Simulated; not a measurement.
# Tl8Co4, PBE with spin-orbit coupling: a self-consistent calculation at fixed positions

Program: an electronic-structure code (development build), plane waves with its own PAW datasets. The cell is a known structure type with other elements put in, at an estimated volume. It was generated, and needn't be a real material.

## Input

Lengths are in Å, energies in eV and positions fractional. Keys for the starting density, mixing and convergence are left out.

```yaml
crystal:
  lattice:
    - [5.68773, 0.0, 0.0]
    - [-2.843865, 4.925725, 0.0]
    - [0.0, 0.0, 9.254146]
  atoms:
    - { symbol: Tl, position: [0.83031, 0.66062, 0.25] }
    - { symbol: Tl, position: [0.16969, 0.83031, 0.75] }
    - { symbol: Tl, position: [0.33938, 0.16969, 0.25] }
    - { symbol: Tl, position: [0.16969, 0.33938, 0.75] }
    - { symbol: Tl, position: [0.83031, 0.16969, 0.25] }
    - { symbol: Tl, position: [0.66062, 0.83031, 0.75] }
    - { symbol: Tl, position: [0.0, 0.0, 0.0] }
    - { symbol: Tl, position: [0.0, 0.0, 0.5] }
    - { symbol: Co, position: [0.3333, 0.6667, 0.06161] }
    - { symbol: Co, position: [0.6666, 0.3333, 0.56161] }
    - { symbol: Co, position: [0.3333, 0.6667, 0.43839] }
    - { symbol: Co, position: [0.6667, 0.3334, 0.93839] }
kpoints:
  mp_grid: { grid: [4, 4, 2], shift: [0.0, 0.0, 0.5] }
magnetization:
  noncollinear: true
  spin_orbit: true
scf:
  occupations: { method: cold, width: 0.1652 }
hamiltonian:
  pseudopotentials: { kind: paw_fr }
  xc: pbe
basis:
  ecutwfc: 420
```

## Result

- Free energy: -112327.8073 eV per cell, -9360.6506 eV per atom (its zero depends on the PAW datasets)
- Energy extrapolated to zero smearing: -112327.8631 eV per cell
- Valence electrons: 172
- k-points at the start of the run: 10
- Spin: spinor wavefunctions, with every site's spin moment under 0.01 μB

Electrons near each atom are the smooth valence density's integral over a sphere (radii in Å: Tl 1.40, Co 1.39). The spheres may overlap, only waves up to 11 Å⁻¹ are summed, and the values aren't ionic charges.

| Atom | Electrons |
|---|---|
| Tl 1 | 11.48 |
| Tl 2 | 11.48 |
| Tl 3 | 11.48 |
| Tl 4 | 11.48 |
| Tl 5 | 11.48 |
| Tl 6 | 11.48 |
| Tl 7 | 11.47 |
| Tl 8 | 11.47 |
| Co 9 | 15.91 |
| Co 10 | 15.91 |
| Co 11 | 15.91 |
| Co 12 | 15.91 |

Long-wave Fourier components of the smooth valence density, as its integral over the cell times exp(-iG·r), in electrons:

| h k l | d, Å | Re | Im |
|---|---|---|---|
| 0 1 0 | 4.926 | -1.39 | 0.00 |
| 1 0 0 | 4.926 | -1.39 | 0.00 |
| 1 -1 0 | 4.926 | -1.40 | -0.01 |
| 0 0 2 | 4.627 | 3.63 | 0.00 |
| 0 1 1 | 4.348 | 2.12 | 0.00 |
| 0 1 -1 | 4.348 | -2.13 | 0.01 |
| 1 0 1 | 4.348 | -2.12 | 0.00 |
| 1 0 -1 | 4.348 | 2.13 | 0.01 |
| 1 -1 1 | 4.348 | 2.12 | 0.01 |
| 1 -1 -1 | 4.348 | -2.12 | -0.01 |
| 0 1 2 | 3.373 | -10.2 | 0.00 |
| 0 1 -2 | 3.373 | -10.2 | 0.01 |
| 1 0 2 | 3.373 | -10.2 | 0.00 |
| 1 0 -2 | 3.373 | -10.2 | -0.01 |

A later search on this cell and these settings reached a state 123 meV per atom lower, so the state above isn't the ground state.
